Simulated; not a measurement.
# NdPb3, PBE: a self-consistent calculation at fixed positions

Program: an electronic-structure code (development build), plane waves with its own PAW datasets. The cell matches entry 1523882 of the Crystallography Open Database, at 0.974 times its volume per atom.

## Input

Lengths are in Å, energies in eV and positions fractional. Keys for the starting density, mixing and convergence are left out.

```yaml
crystal:
  lattice:
    - [4.809262, 0.0, 0.0]
    - [0.0, 4.809262, 0.0]
    - [0.0, 0.0, 4.809262]
  atoms:
    - { symbol: Nd, position: [0.0, 0.0, 0.0] }
    - { symbol: Pb, position: [0.0, 0.5, 0.5] }
    - { symbol: Pb, position: [0.5, 0.0, 0.5] }
    - { symbol: Pb, position: [0.5, 0.5, 0.0] }
kpoints:
  mp_grid: { grid: [4, 4, 4], shift: [0.0, 0.0, 0.0] }
magnetization:
  spin_polarized: false
scf:
  occupations: { method: fermi_dirac }
  lower_state_search: "off"
hamiltonian:
  pseudopotentials: { kind: paw }
  xc: pbe
basis:
  ecutwfc: 420
```

## Result

- Free energy: -43050.1862 eV per cell, -10762.5466 eV per atom (its zero depends on the PAW datasets)
- Energy extrapolated to zero smearing: -43049.9079 eV per cell
- Valence electrons: 56
- k-points at the start of the run: 10
- Spin: not polarised

Electrons near each atom are the smooth valence density's integral over a sphere (radii in Å: Nd 1.40, Pb 1.40). The spheres may overlap, only waves up to 11 Å⁻¹ are summed, and the values aren't ionic charges.

| Atom | Electrons |
|---|---|
| Nd 1 | 11.56 |
| Pb 2 | 12.08 |
| Pb 3 | 12.08 |
| Pb 4 | 12.08 |

Long-wave Fourier components of the smooth valence density, as its integral over the cell times exp(-iG·r), in electrons:

| h k l | d, Å | Re | Im |
|---|---|---|---|
| 0 0 1 | 4.809 | -0.63 | 0.00 |
| 0 1 0 | 4.809 | -0.63 | 0.00 |
| 1 0 0 | 4.809 | -0.63 | 0.00 |
| 0 1 1 | 3.401 | -0.96 | 0.00 |
| 0 1 -1 | 3.401 | -0.96 | 0.00 |
| 1 0 1 | 3.401 | -0.96 | 0.00 |
| 1 0 -1 | 3.401 | -0.96 | 0.00 |
| 1 1 0 | 3.401 | -0.96 | 0.00 |
| 1 -1 0 | 3.401 | -0.96 | 0.00 |
| 1 1 1 | 2.777 | 26.4 | 0.00 |
| 1 1 -1 | 2.777 | 26.4 | 0.00 |
| 1 -1 1 | 2.777 | 26.4 | 0.00 |
| 1 -1 -1 | 2.777 | 26.4 | 0.00 |
| 0 0 2 | 2.405 | 21.8 | 0.00 |

This state isn't known to be the ground state.
